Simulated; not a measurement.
# Ba3Ga2Cl2O5, a composed functional: a self-consistent calculation at fixed positions

Program: an electronic-structure code (development build), plane waves with its own PAW datasets. The cell is a known structure type with other elements put in, at an estimated volume. It was generated, and needn't be a real material.

## Input

Lengths are in Å, energies in eV and positions fractional. Keys for the starting density, mixing and convergence are left out.

```yaml
crystal:
  lattice:
    - [0.0, 4.12938, 0.0]
    - [4.12938, 0.0, 0.0]
    - [2.06469, 2.06469, -12.151057]
  atoms:
    - { symbol: Ba, position: [0.5, 0.5, 0.0] }
    - { symbol: Ba, position: [0.3386, 0.3386, 0.3228] }
    - { symbol: Ba, position: [0.6614, 0.6614, 0.6772] }
    - { symbol: Ga, position: [0.0822, 0.0822, 0.8356] }
    - { symbol: Ga, position: [0.9178, 0.9178, 0.1644] }
    - { symbol: Cl, position: [0.2053, 0.2053, 0.5894] }
    - { symbol: Cl, position: [0.7947, 0.7947, 0.4106] }
    - { symbol: O, position: [0.594, 0.094, 0.812] }
    - { symbol: O, position: [0.094, 0.594, 0.812] }
    - { symbol: O, position: [0.406, 0.906, 0.188] }
    - { symbol: O, position: [0.906, 0.406, 0.188] }
    - { symbol: O, position: [0.0, 0.0, 0.0] }
kpoints:
  mp_grid: { grid: [5, 5, 2], shift: [0.5, 0.5, 0.5] }
magnetization:
  spin_polarized: false
scf:
  occupations: { method: fermi_dirac }
  lower_state_search: "off"
hamiltonian:
  pseudopotentials: { kind: paw }
  xc: { exchange: pbe, correlation: lyp }
basis:
  ecutwfc: 420
```

## Result

- Free energy: -30417.5230 eV per cell, -2534.7936 eV per atom (its zero depends on the PAW datasets)
- Energy extrapolated to zero smearing: -30417.5229 eV per cell
- Valence electrons: 100
- k-points at the start of the run: 15
- Spin: not polarised

Electrons near each atom are the smooth valence density's integral over a sphere (radii in Å: Ba 1.40, Ga 1.40, Cl 1.28, O 0.95). The spheres may overlap, only waves up to 11 Å⁻¹ are summed, and the values aren't ionic charges.

| Atom | Electrons |
|---|---|
| Ba 1 | 7.33 |
| Ba 2 | 7.44 |
| Ba 3 | 7.44 |
| Ga 4 | 12.18 |
| Ga 5 | 12.18 |
| Cl 6 | 6.29 |
| Cl 7 | 6.29 |
| O 8 | 5.65 |
| O 9 | 5.65 |
| O 10 | 5.65 |
| O 11 | 5.65 |
| O 12 | 5.67 |

Long-wave Fourier components of the smooth valence density, as the integral over the cell of the density times exp(-iG·r), in electrons:

| h k l | d, Å | Re | Im |
|---|---|---|---|
| 0 0 1 | 12.151 | 17.5 | 0.00 |
| 0 0 2 | 6.075 | -18.0 | 0.00 |
| 0 1 0 | 4.071 | 14.7 | 0.00 |
| 0 1 1 | 4.071 | 14.7 | 0.00 |
| 1 0 0 | 4.071 | 14.7 | 0.00 |
| 1 0 1 | 4.071 | 14.7 | 0.00 |
| 0 0 3 | 4.050 | -17.6 | 0.00 |
| 0 1 2 | 3.679 | 3.58 | 0.00 |
| 0 1 -1 | 3.679 | 3.58 | 0.00 |
| 1 0 2 | 3.679 | 3.58 | 0.00 |
| 1 0 -1 | 3.679 | 3.58 | 0.00 |
| 0 1 3 | 3.147 | -9.67 | 0.00 |
| 0 1 -2 | 3.147 | -9.67 | 0.00 |
| 1 0 3 | 3.147 | -9.67 | 0.00 |

This state isn't known to be the ground state.
